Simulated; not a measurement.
# Ga4Cl4Te4, a composed functional: a self-consistent calculation at fixed positions

Program: an electronic-structure code (development build), plane waves with its own PAW datasets. The cell is strained, with displaced atoms. It was generated, and needn't be a real material.

## Input

Lengths are in Å, energies in eV and positions fractional. Keys for the starting density, mixing and convergence are left out.

```yaml
crystal:
  lattice:
    - [5.726446, -0.072632, 0.043104]
    - [-0.179544, 14.473464, -0.379169]
    - [0.030067, -0.106993, 3.938854]
  atoms:
    - { symbol: Ga, position: [0.053444, 0.320125, 0.021539] }
    - { symbol: Ga, position: [0.936789, 0.681474, 0.998447] }
    - { symbol: Ga, position: [0.575034, 0.191715, 0.47298] }
    - { symbol: Ga, position: [0.450933, 0.822554, 0.501064] }
    - { symbol: Cl, position: [0.260681, 0.415995, 0.032432] }
    - { symbol: Cl, position: [0.707301, 0.575589, 0.017539] }
    - { symbol: Cl, position: [0.736225, 0.059729, 0.494253] }
    - { symbol: Cl, position: [0.256085, 0.93707, 0.50134] }
    - { symbol: Te, position: [0.172742, 0.17084, 0.98976] }
    - { symbol: Te, position: [0.739211, 0.850416, 0.03448] }
    - { symbol: Te, position: [0.705011, 0.344345, 0.379324] }
    - { symbol: Te, position: [0.241827, 0.654279, 0.434765] }
kpoints:
  mp_grid: { grid: [3, 2, 5], shift: [0.0, 0.5, 0.5] }
magnetization:
  spin_polarized: false
scf:
  occupations: { method: fermi_dirac }
  lower_state_search: "off"
hamiltonian:
  pseudopotentials: { kind: paw }
  xc:
    exchange: { pbe: { weight: 1.0, kappa: 0.842, mu: 0.2568 } }
    correlation: { pbe: { weight: 1.0, beta: 0.039 } }
basis:
  ecutwfc: 420
```

## Result

- Free energy: -47715.6953 eV per cell, -3976.3079 eV per atom (its zero depends on the PAW datasets)
- Energy extrapolated to zero smearing: -47715.6948 eV per cell
- Valence electrons: 144
- k-points at the start of the run: 15
- Spin: not polarised

Electrons near each atom are the smooth valence density's integral over a sphere (radii in Å: Ga 1.40, Cl 1.28, Te 1.40). The spheres may overlap, only waves up to 11 Å⁻¹ are summed, and the values aren't ionic charges.

| Atom | Electrons |
|---|---|
| Ga 1 | 13.20 |
| Ga 2 | 12.41 |
| Ga 3 | 12.14 |
| Ga 4 | 12.43 |
| Cl 5 | 6.63 |
| Cl 6 | 6.38 |
| Cl 7 | 6.25 |
| Cl 8 | 6.36 |
| Te 9 | 14.23 |
| Te 10 | 14.20 |
| Te 11 | 14.30 |
| Te 12 | 14.18 |

Long-wave Fourier components of the smooth valence density, as its integral over the cell times exp(-iG·r), in electrons:

| h k l | d, Å | Re | Im |
|---|---|---|---|
| 0 1 0 | 14.454 | -0.75 | -1.79 |
| 0 2 0 | 7.227 | -38.6 | 3.65 |
| 1 0 0 | 5.725 | -0.02 | 3.11 |
| 1 -1 0 | 5.368 | -12.0 | 6.04 |
| 1 1 0 | 5.278 | -12.1 | -0.77 |
| 0 3 0 | 4.818 | 4.43 | 7.88 |
| 1 -2 0 | 4.542 | 13.1 | 10.5 |
| 1 2 0 | 4.435 | -18.5 | -9.13 |
| 0 0 1 | 3.934 | 3.76 | -18.7 |
| 0 1 -1 | 3.848 | -7.24 | -9.56 |
| 0 1 1 | 3.746 | -13.9 | 4.11 |
| 1 -3 0 | 3.732 | 27.5 | 0.11 |
| 1 3 0 | 3.643 | 28.8 | -4.02 |
| 0 4 0 | 3.614 | -37.1 | 3.16 |

This state isn't known to be the ground state.
